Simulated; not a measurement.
# Bi2O9SrTa2, a composed functional: a self-consistent calculation at fixed positions

Program: an electronic-structure code (development build), plane waves with its own PAW datasets. The cell is strained, with displaced atoms. It was generated, and needn't be a real material.

## Input

Lengths are in Å, energies in eV and positions fractional. Keys for the starting density, mixing and convergence are left out.

```yaml
crystal:
  lattice:
    - [-1.91288245, 2.02947167, 12.67299122]
    - [2.01313503, -1.98079515, 12.68104703]
    - [1.89277271, 1.9606854, -12.6653883]
  atoms:
    - { symbol: Bi, position: [0.18262726, 0.19847957, 0.98812685] }
    - { symbol: Bi, position: [0.79147726, 0.80399157, 0.99772748] }
    - { symbol: O, position: [0.50115469, 0.49589219, 0.99777397] }
    - { symbol: O, position: [0.33487229, 0.33429831, 0.97267479] }
    - { symbol: O, position: [0.64116415, 0.64239183, 0.97910362] }
    - { symbol: Sr, position: [0.02066435, 0.00280377, 0.03300282] }
    - { symbol: O, position: [0.76240857, 0.25201426, 0.51101024] }
    - { symbol: O, position: [0.23762557, 0.75285533, 0.49054792] }
    - { symbol: O, position: [0.57068226, 0.05921832, 0.48188817] }
    - { symbol: O, position: [0.09171449, 0.59155012, 0.53463445] }
    - { symbol: O, position: [0.42430087, 0.93592032, 0.50536679] }
    - { symbol: O, position: [0.91792534, 0.44431024, 0.51415176] }
    - { symbol: Ta, position: [0.40802759, 0.41899946, 0.00021721] }
    - { symbol: Ta, position: [0.57673713, 0.58062013, 0.98538807] }
kpoints:
  mp_grid: { grid: [5, 5, 6], shift: [0.0, 0.5, 0.0] }
magnetization:
  spin_polarized: false
scf:
  occupations: { method: cold, width: 0.2208 }
  lower_state_search: "off"
hamiltonian:
  pseudopotentials: { kind: paw }
  xc: { exchange: { rpbe: 0.59, b88: 0.41 }, correlation: pbesol }
basis:
  ecutwfc: 420
```

## Result

- Free energy: -53520.2438 eV per cell, -3822.8746 eV per atom (its zero depends on the PAW datasets)
- Energy extrapolated to zero smearing: -53520.2578 eV per cell
- Valence electrons: 120
- k-points at the start of the run: 76
- Spin: not polarised

Electrons near each atom are the smooth valence density's integral over a sphere (radii in Å: Bi 1.40, O 0.95, Sr 1.40, Ta 1.40). The spheres may overlap, only waves up to 11 Å⁻¹ are summed, and the values aren't ionic charges.

| Atom | Electrons |
|---|---|
| Bi 1 | 12.46 |
| Bi 2 | 12.55 |
| O 3 | 5.72 |
| O 4 | 5.93 |
| O 5 | 5.89 |
| Sr 6 | 8.07 |
| O 7 | 5.63 |
| O 8 | 5.62 |
| O 9 | 5.81 |
| O 10 | 5.78 |
| O 11 | 5.82 |
| O 12 | 5.79 |
| Ta 13 | 12.57 |
| Ta 14 | 12.52 |

Long-wave Fourier components of the smooth valence density, as the integral over the cell of the density times exp(-iG·r), in electrons:

| h k l | d, Å | Re | Im |
|---|---|---|---|
| 1 1 -1 | 12.677 | 2.58 | 0.12 |
| 2 2 -2 | 6.338 | 4.54 | 1.10 |
| 3 3 -3 | 4.226 | -19.8 | 1.88 |
| 1 0 0 | 3.944 | -12.4 | -1.78 |
| 0 1 -1 | 3.939 | -13.9 | 2.53 |
| 0 1 0 | 3.865 | -12.6 | 0.44 |
| 1 0 -1 | 3.856 | -13.3 | -0.13 |
| 2 1 -1 | 3.614 | -6.34 | -1.36 |
| 1 2 -2 | 3.603 | -2.89 | 0.99 |
| 1 2 -1 | 3.556 | -3.52 | 0.61 |
| 2 1 -2 | 3.535 | -3.44 | -1.11 |
| 4 4 -4 | 3.169 | -13.5 | -0.82 |
| 3 2 -2 | 3.142 | 27.9 | 2.87 |
| 2 3 -3 | 3.130 | 27.7 | 0.44 |

This state isn't known to be the ground state.
